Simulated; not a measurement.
# Sr2InTaO6, PBE: a self-consistent calculation at fixed positions

Program: an electronic-structure code (development build), plane waves with its own PAW datasets. The cell is a slab in vacuum. It was generated, and needn't be a real material.

## Input

Lengths are in Å, energies in eV and positions fractional. Keys for the starting density, mixing and convergence are left out.

```yaml
crystal:
  lattice:
    - [5.677716, 0.0, 0.0]
    - [-2.815403, -4.942959, 0.0]
    - [0.0, 0.0, 20.54571999]
  atoms:
    - { symbol: Sr, position: [0.391614, 0.623163, 0.47258751] }
    - { symbol: Sr, position: [0.016853, 0.976056, 0.57973472] }
    - { symbol: In, position: [0.033125, 0.948237, 0.41371147] }
    - { symbol: Ta, position: [0.71897, 0.297905, 0.52840284] }
    - { symbol: O, position: [0.882105, 0.129971, 0.47063501] }
    - { symbol: O, position: [0.550112, 0.979979, 0.58161355] }
    - { symbol: O, position: [0.548763, 0.43503, 0.58628853] }
    - { symbol: O, position: [0.876797, 0.648774, 0.46607662] }
    - { symbol: O, position: [0.376276, 0.126231, 0.46997457] }
    - { symbol: O, position: [0.04063, 0.463829, 0.57577784] }
kpoints:
  mp_grid: { grid: [4, 4, 1], shift: [0.0, 0.5, 0.0] }
magnetization:
  spin_polarized: false
scf:
  occupations: { method: gaussian, width: 0.0706 }
  lower_state_search: "off"
hamiltonian:
  pseudopotentials: { kind: paw }
  xc: pbe
efield:
  axis: 3
  dipole_correction: true
  amplitude: -0.264
basis:
  ecutwfc: 420
```

## Result

- Free energy: -26028.1378 eV per cell, -2602.8138 eV per atom (its zero depends on the PAW datasets)
- Energy extrapolated to zero smearing: -26028.1336 eV per cell
- Valence electrons: 82
- k-points at the start of the run: 8
- Spin: not polarised

Electrons near each atom are the smooth valence density's integral over a sphere (radii in Å: Sr 1.40, In 1.40, Ta 1.40, O 0.95). The spheres may overlap, only waves up to 11 Å⁻¹ are summed, and the values aren't ionic charges.

| Atom | Electrons |
|---|---|
| Sr 1 | 7.99 |
| Sr 2 | 7.97 |
| In 3 | 12.10 |
| Ta 4 | 12.15 |
| O 5 | 5.74 |
| O 6 | 5.62 |
| O 7 | 5.60 |
| O 8 | 5.77 |
| O 9 | 5.68 |
| O 10 | 5.68 |

Long-wave Fourier components of the smooth valence density, as the integral over the cell of the density times exp(-iG·r), in electrons:

| h k l | d, Å | Re | Im |
|---|---|---|---|
| 0 0 1 | 20.546 | -75.0 | 4.11 |
| 0 0 2 | 10.273 | 56.3 | -6.57 |
| 0 0 3 | 6.849 | -31.7 | 6.22 |
| 0 0 4 | 5.136 | 8.40 | -2.84 |
| 0 1 0 | 4.943 | 8.03 | -6.31 |
| 1 0 0 | 4.934 | 8.41 | 7.88 |
| 1 -1 0 | 4.913 | 2.91 | -8.69 |
| 0 1 1 | 4.806 | -2.13 | 1.77 |
| 0 1 -1 | 4.806 | -10.8 | 10.9 |
| 1 0 1 | 4.797 | -10.3 | -12.7 |
| 1 0 -1 | 4.797 | -3.63 | -2.67 |
| 1 -1 1 | 4.779 | -3.16 | 1.98 |
| 1 -1 -1 | 4.779 | 0.08 | 13.3 |
| 0 1 2 | 4.454 | -5.22 | 1.31 |

This state isn't known to be the ground state.
